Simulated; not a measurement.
# Mg4F4H4Ce4, r2SCAN: a self-consistent calculation at fixed positions

Program: an electronic-structure code (development build), plane waves with its own PAW datasets. The cell is a known structure type with other elements put in, then strained and with its atoms displaced. It was generated, and needn't be a real material.

## Input

Lengths are in Å, energies in eV and positions fractional. Keys for the starting density, mixing and convergence are left out.

```yaml
crystal:
  lattice:
    - [12.009941, -0.242197, 0.215422]
    - [-0.073456, 3.569915, 0.010748]
    - [0.09944, 0.016359, 5.427757]
  atoms:
    - { symbol: Mg, position: [0.128628, 0.780867, 0.498262] }
    - { symbol: Mg, position: [0.368602, 0.247247, 0.007691] }
    - { symbol: Mg, position: [0.628728, 0.757208, 0.979666] }
    - { symbol: Mg, position: [0.872879, 0.232789, 0.492788] }
    - { symbol: F, position: [0.444526, 0.745427, 0.818768] }
    - { symbol: F, position: [0.04719, 0.235891, 0.273741] }
    - { symbol: F, position: [0.956558, 0.790717, 0.715248] }
    - { symbol: F, position: [0.554823, 0.227265, 0.24815] }
    - { symbol: H, position: [0.91477, 0.795135, 0.926787] }
    - { symbol: H, position: [0.569754, 0.232305, 0.420504] }
    - { symbol: H, position: [0.434926, 0.776884, 0.570715] }
    - { symbol: H, position: [0.077211, 0.267616, 0.091316] }
    - { symbol: Ce, position: [0.2047, 0.228179, 0.759377] }
    - { symbol: Ce, position: [0.286795, 0.756113, 0.245216] }
    - { symbol: Ce, position: [0.708026, 0.272098, 0.748449] }
    - { symbol: Ce, position: [0.810613, 0.796316, 0.231773] }
kpoints:
  mp_grid: { grid: [2, 5, 4], shift: [0.5, 0.5, 0.5] }
magnetization:
  spin_polarized: false
scf:
  occupations: { method: fermi_dirac }
  lower_state_search: standard
hamiltonian:
  pseudopotentials: { kind: paw }
  xc: r2scan
basis:
  ecutwfc: 500
```

## Result

- Free energy: -37340.3788 eV per cell, -2333.7737 eV per atom (its zero depends on the PAW datasets)
- Energy extrapolated to zero smearing: -37340.0036 eV per cell
- Valence electrons: 120
- k-points at the start of the run: 20
- Spin: not polarised

Electrons near each atom are the smooth valence density's integral over a sphere (radii in Å: Mg 1.40, F 0.96, H 0.66, Ce 1.40). The spheres may overlap, only waves up to 11 Å⁻¹ are summed, and the values aren't ionic charges.

| Atom | Electrons |
|---|---|
| Mg 1 | 9.85 |
| Mg 2 | 9.84 |
| Mg 3 | 9.73 |
| Mg 4 | 9.89 |
| F 5 | 6.72 |
| F 6 | 6.80 |
| F 7 | 6.73 |
| F 8 | 6.83 |
| H 9 | 0.69 |
| H 10 | 1.05 |
| H 11 | 0.55 |
| H 12 | 0.85 |
| Ce 13 | 9.88 |
| Ce 14 | 9.92 |
| Ce 15 | 9.92 |
| Ce 16 | 9.89 |

Long-wave Fourier components of the smooth valence density, as its integral over the cell times exp(-iG·r), in electrons:

| h k l | d, Å | Re | Im |
|---|---|---|---|
| 1 0 0 | 11.996 | 2.20 | -0.73 |
| 2 0 0 | 5.998 | -9.95 | 0.79 |
| 0 0 1 | 5.425 | 2.00 | -0.49 |
| 1 0 1 | 5.012 | -26.0 | -2.13 |
| 1 0 -1 | 4.877 | -24.0 | 0.46 |
| 2 0 1 | 4.098 | 0.56 | 0.90 |
| 3 0 0 | 3.999 | -0.42 | 2.24 |
| 2 0 -1 | 3.953 | -3.29 | 2.78 |
| 0 1 0 | 3.568 | 7.69 | 0.02 |
| 1 -1 0 | 3.458 | 2.62 | 0.04 |
| 1 1 0 | 3.382 | 4.16 | 0.30 |
| 3 0 1 | 3.276 | 22.3 | 0.79 |
| 3 0 -1 | 3.164 | 17.6 | -4.07 |
| 2 -1 0 | 3.123 | -2.62 | -0.46 |

This state isn't known to be the ground state.
